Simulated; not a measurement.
# NH3, CAM-B3LYP: a self-consistent calculation at fixed positions

Program: an electronic-structure code (development build), plane waves with its own PAW datasets. The system is an isolated atom, molecule or cluster in a periodic box.

## Input

Lengths are in Å, energies in eV and positions fractional. Keys for the starting density, mixing and convergence are left out.

```yaml
crystal:
  lattice:
    - [12.953154, 0.0, 0.0]
    - [0.0, 12.539408, 0.0]
    - [0.0, 0.0, 13.175895]
  atoms:
    - { symbol: "N", position: [0.473441158, 0.526352428, 0.483794593] }
    - { symbol: H, position: [0.476905545, 0.497761271, 0.559112727] }
    - { symbol: H, position: [0.448468741, 0.463266231, 0.440887273] }
    - { symbol: H, position: [0.551531259, 0.536733769, 0.464462086] }
kpoints:
  mp_grid: { grid: [1, 1, 1], shift: [0, 0, 0] }
magnetization:
  spin_polarized: false
scf:
  occupations: { method: fermi_dirac }
hamiltonian:
  pseudopotentials: { kind: paw }
  xc: cam_b3lyp
basis:
  ecutwfc: 420
```

## Result

- Free energy: -433.8351 eV per cell, -108.4588 eV per atom (its zero depends on the PAW datasets)
- Valence electrons: 8
- k-points at the start of the run: 1
- Spin: not polarised

Electrons near each atom are the smooth valence density's integral over a sphere (radii in Å: N 1.02, H 0.66). The spheres may overlap, only waves up to 11 Å⁻¹ are summed, and the values aren't ionic charges.

| Atom | Electrons |
|---|---|
| N 1 | 5.35 |
| H 2 | 0.90 |
| H 3 | 0.95 |
| H 4 | 0.90 |

Long-wave Fourier components of the smooth valence density, as its integral over the cell times exp(-iG·r), in electrons:

| h k l | d, Å | Re | Im |
|---|---|---|---|
| 0 0 1 | 13.176 | -7.66 | -0.73 |
| 1 0 0 | 12.953 | -7.63 | -1.04 |
| 0 1 0 | 12.539 | -7.65 | 0.92 |
| 1 0 1 | 9.237 | 7.23 | 1.68 |
| 1 0 -1 | 9.237 | 7.40 | 0.31 |
| 0 1 1 | 9.083 | 7.41 | -0.21 |
| 0 1 -1 | 9.083 | 7.25 | -1.59 |
| 1 1 0 | 9.009 | 7.38 | 0.11 |
| 1 -1 0 | 9.009 | 7.23 | 1.87 |
| 1 1 1 | 7.437 | -7.07 | -0.73 |
| 1 1 -1 | 7.437 | -7.08 | 0.55 |
| 1 -1 1 | 7.437 | -6.77 | -2.46 |
| 1 -1 -1 | 7.437 | -7.08 | -1.14 |
| 0 0 2 | 6.588 | 6.74 | 1.34 |

This state isn't known to be the ground state.
